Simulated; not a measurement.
# Tb2N2Sb, PBE: a self-consistent calculation at fixed positions

Program: an electronic-structure code (development build), plane waves with its own PAW datasets. The cell is a known structure type with other elements put in, at an estimated volume. It was generated, and needn't be a real material.

## Input

Lengths are in Å, energies in eV and positions fractional. Keys for the starting density, mixing and convergence are left out.

```yaml
crystal:
  lattice:
    - [0.0, 3.97520565, 0.0]
    - [3.97520565, 0.0, 0.0]
    - [1.98760332, 1.98760332, -6.29042534]
  atoms:
    - { symbol: Tb, position: [0.344, 0.344, 0.312], spin: 6, spin_axis: [1.0, 0.0, 0.0] }
    - { symbol: Tb, position: [0.656, 0.656, 0.688], spin: 6, spin_axis: [-0.5, 0.86602, 0.0] }
    - { symbol: "N", position: [0.75, 0.25, 0.5] }
    - { symbol: "N", position: [0.25, 0.75, 0.5] }
    - { symbol: Sb, position: [0.0, 0.0, 0.0] }
kpoints:
  mp_grid: { grid: [5, 5, 3], shift: [0.0, 0.0, 0.0] }
magnetization:
  noncollinear: true
  spin_orbit: false
scf:
  occupations: { method: fermi_dirac, width: 0.1154 }
hamiltonian:
  pseudopotentials: { kind: paw }
  xc: pbe
basis:
  ecutwfc: 420
```

## Result

- Free energy: -27144.5643 eV per cell, -5428.9129 eV per atom (its zero depends on the PAW datasets)
- Energy extrapolated to zero smearing: -27144.4126 eV per cell
- Valence electrons: 63
- k-points at the start of the run: 24
- Spin: spinor wavefunctions
- Total spin moment of the cell: about (0.0, 0.0, 0.0) μB

Electrons near each atom are the smooth valence density's integral over a sphere (radii in Å: Tb 1.40, N 1.02, Sb 1.40). The spheres may overlap, only waves up to 11 Å⁻¹ are summed, and the values aren't ionic charges. The spin moments are the program's own, under a smooth weight round each atom that overlaps its neighbours', so an atom can show some of a neighbour's spin and they needn't add up to the total.

| Atom | Electrons | Spin moment (x, y, z), μB |
|---|---|---|
| Tb 1 | 16.85 | 5.07, -2.93, 0.00 |
| Tb 2 | 16.85 | -5.07, 2.92, 0.00 |
| N 3 | 4.76 | 0.00, 0.00, 0.00 |
| N 4 | 4.76 | 0.00, 0.00, 0.00 |
| Sb 5 | 13.04 | 0.00, 0.00, 0.00 |

Long-wave Fourier components of the smooth valence density, as its integral over the cell times exp(-iG·r), in electrons:

| h k l | d, Å | Re | Im |
|---|---|---|---|
| 0 0 1 | 6.290 | -8.91 | 0.00 |
| 0 1 0 | 3.791 | -4.40 | 0.00 |
| 0 1 1 | 3.791 | -4.40 | 0.00 |
| 1 0 0 | 3.791 | -4.40 | 0.00 |
| 1 0 1 | 3.791 | -4.40 | 0.00 |
| 0 0 2 | 3.145 | -0.52 | 0.00 |
| 0 1 2 | 2.885 | 30.4 | 0.00 |
| 0 1 -1 | 2.885 | 30.4 | 0.00 |
| 1 0 2 | 2.885 | 30.4 | 0.00 |
| 1 0 -1 | 2.885 | 30.4 | 0.00 |
| 1 1 1 | 2.811 | 23.5 | 0.00 |
| 1 -1 0 | 2.811 | 23.5 | 0.00 |
| 1 1 0 | 2.566 | 5.94 | 0.00 |
| 1 1 2 | 2.566 | 5.94 | 0.00 |

This state isn't known to be the ground state. An open f shell has many self-consistent states, and a run often ends in a higher one.
